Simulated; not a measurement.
# In2Br6, r2SCAN: a self-consistent calculation at fixed positions

Program: an electronic-structure code (development build), plane waves with its own PAW datasets. The cell is a known structure type with other elements put in, then strained and with its atoms displaced. It was generated, and needn't be a real material.

## Input

Lengths are in Å, energies in eV and positions fractional. Keys for the starting density, mixing and convergence are left out.

```yaml
crystal:
  lattice:
    - [3.858444, 6.719243, -0.020276]
    - [-3.957647, 6.776518, -0.067907]
    - [0.027031, -0.028893, 4.37751]
  atoms:
    - { symbol: In, position: [0.341862, 0.32625, 0.242152] }
    - { symbol: In, position: [0.670054, 0.677686, 0.780897] }
    - { symbol: Br, position: [0.406044, 0.890778, 0.256345] }
    - { symbol: Br, position: [0.074958, 0.298807, 0.718268] }
    - { symbol: Br, position: [0.699448, 0.385394, 0.261942] }
    - { symbol: Br, position: [0.586843, 0.084109, 0.740491] }
    - { symbol: Br, position: [0.909804, 0.697685, 0.264348] }
    - { symbol: Br, position: [0.304021, 0.609395, 0.763575] }
kpoints:
  mp_grid: { grid: [3, 3, 4], shift: [0.5, 0.0, 0.0] }
magnetization:
  spin_polarized: false
scf:
  occupations: { method: cold, width: 0.2339 }
  lower_state_search: "off"
hamiltonian:
  pseudopotentials: { kind: paw }
  xc: r2scan
basis:
  ecutwfc: 500
```

## Result

- Free energy: -27985.2951 eV per cell, -3498.1619 eV per atom (its zero depends on the PAW datasets)
- Energy extrapolated to zero smearing: -27985.2951 eV per cell
- Valence electrons: 68
- k-points at the start of the run: 19
- Spin: not polarised

Electrons near each atom are the smooth valence density's integral over a sphere (radii in Å: In 1.40, Br 1.40). The spheres may overlap, only waves up to 11 Å⁻¹ are summed, and the values aren't ionic charges.

| Atom | Electrons |
|---|---|
| In 1 | 11.00 |
| In 2 | 11.03 |
| Br 3 | 6.07 |
| Br 4 | 6.01 |
| Br 5 | 6.04 |
| Br 6 | 6.07 |
| Br 7 | 6.05 |
| Br 8 | 6.03 |

Long-wave Fourier components of the smooth valence density, as the integral over the cell of the density times exp(-iG·r), in electrons:

| h k l | d, Å | Re | Im |
|---|---|---|---|
| 0 1 0 | 6.806 | -13.1 | 0.69 |
| 1 1 0 | 6.747 | -15.0 | -0.34 |
| 1 0 0 | 6.720 | -14.9 | 0.74 |
| 0 0 1 | 4.377 | 0.60 | -0.27 |
| 1 2 0 | 3.923 | 8.00 | -1.24 |
| 1 -1 0 | 3.908 | 8.26 | 0.18 |
| 2 1 0 | 3.874 | 10.1 | -2.56 |
| 0 1 -1 | 3.710 | 7.56 | 1.35 |
| 1 1 -1 | 3.694 | -8.54 | 0.65 |
| 1 0 1 | 3.674 | -9.29 | 1.25 |
| 1 0 -1 | 3.661 | 5.86 | 0.03 |
| 0 1 1 | 3.653 | -9.37 | 2.55 |
| 1 1 1 | 3.650 | 8.17 | -1.44 |
| 0 2 0 | 3.403 | -11.7 | 0.56 |

This state isn't known to be the ground state.
